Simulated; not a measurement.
# Mn2Ti2O6, BLYP: a self-consistent calculation at fixed positions

Program: an electronic-structure code (development build), plane waves with its own PAW datasets. The cell matches entry 9005866 of the Crystallography Open Database, at 0.965 times its volume per atom.

## Input

Lengths are in Å, energies in eV and positions fractional. Keys for the starting density, mixing and convergence are left out.

```yaml
crystal:
  lattice:
    - [2.57148328, 1.48464253, 4.5122442]
    - [-2.57148328, 1.48464253, 4.5122442]
    - [0.0, -2.96929495, 4.5122442]
  atoms:
    - { symbol: Mn, position: [0.27616, 0.27616, 0.27616], spin: 4.5 }
    - { symbol: Mn, position: [0.77616, 0.77616, 0.77616], spin: -4.5 }
    - { symbol: Ti, position: [0.0, 0.0, 0.0], spin: 1.0 }
    - { symbol: Ti, position: [0.5, 0.5, 0.5], spin: -1.0 }
    - { symbol: O, position: [0.1235, 0.346, 0.7207], spin: 0.0 }
    - { symbol: O, position: [0.7207, 0.1235, 0.346], spin: 0.0 }
    - { symbol: O, position: [0.346, 0.7207, 0.1235], spin: 0.0 }
    - { symbol: O, position: [0.2207, 0.846, 0.6235], spin: 0.0 }
    - { symbol: O, position: [0.846, 0.6235, 0.2207], spin: 0.0 }
    - { symbol: O, position: [0.6235, 0.2207, 0.846], spin: 0.0 }
kpoints:
  mp_grid: { grid: [4, 4, 4], shift: [0.0, 0.0, 0.0] }
magnetization:
  spin_polarized: true
scf:
  occupations: { method: cold, width: 0.0384 }
hamiltonian:
  pseudopotentials: { kind: paw }
  xc: blyp
basis:
  ecutwfc: 420
```

## Result

- Free energy: -16249.8460 eV per cell, -1624.9846 eV per atom (its zero depends on the PAW datasets)
- Energy extrapolated to zero smearing: -16249.8460 eV per cell
- Valence electrons: 90
- k-points at the start of the run: 14
- Spin: collinear
- Total spin moment of the cell: about 0.0 μB

Electrons near each atom are the smooth valence density's integral over a sphere (radii in Å: Mn 1.40, Ti 1.40, O 0.95). The spheres may overlap, only waves up to 11 Å⁻¹ are summed, and the values aren't ionic charges. The spin moments are the program's own, from other spheres that don't overlap.

| Atom | Electrons | Spin moment, μB |
|---|---|---|
| Mn 1 | 14.28 | 3.92 |
| Mn 2 | 14.28 | -3.92 |
| Ti 3 | 12.23 | -0.05 |
| Ti 4 | 12.23 | 0.05 |
| O 5 | 5.79 | 0.00 |
| O 6 | 5.79 | 0.00 |
| O 7 | 5.79 | 0.00 |
| O 8 | 5.79 | 0.00 |
| O 9 | 5.79 | 0.00 |
| O 10 | 5.79 | 0.00 |

Long-wave Fourier components of the smooth valence density, as its integral over the cell times exp(-iG·r), in electrons:

| h k l | d, Å | Re | Im |
|---|---|---|---|
| 0 1 1 | 3.721 | -0.24 | 9.75 |
| 1 1 0 | 3.721 | -0.24 | 9.75 |
| 1 0 1 | 3.721 | -0.24 | 9.75 |
| 1 2 1 | 2.695 | 24.2 | -13.3 |
| 1 1 2 | 2.695 | 24.2 | -13.3 |
| 2 1 1 | 2.695 | 24.2 | -13.3 |
| 0 1 -1 | 2.571 | 20.4 | 0.00 |
| 1 0 -1 | 2.571 | 20.4 | 0.00 |
| 1 -1 0 | 2.571 | 20.4 | 0.00 |
| 2 2 2 | 2.256 | -13.8 | -0.39 |
| 0 2 1 | 2.234 | -14.8 | -5.91 |
| 2 0 1 | 2.234 | 14.8 | 5.91 |
| 0 1 2 | 2.234 | 14.8 | 5.91 |
| 1 0 2 | 2.234 | -14.8 | -5.91 |

This state isn't known to be the ground state.
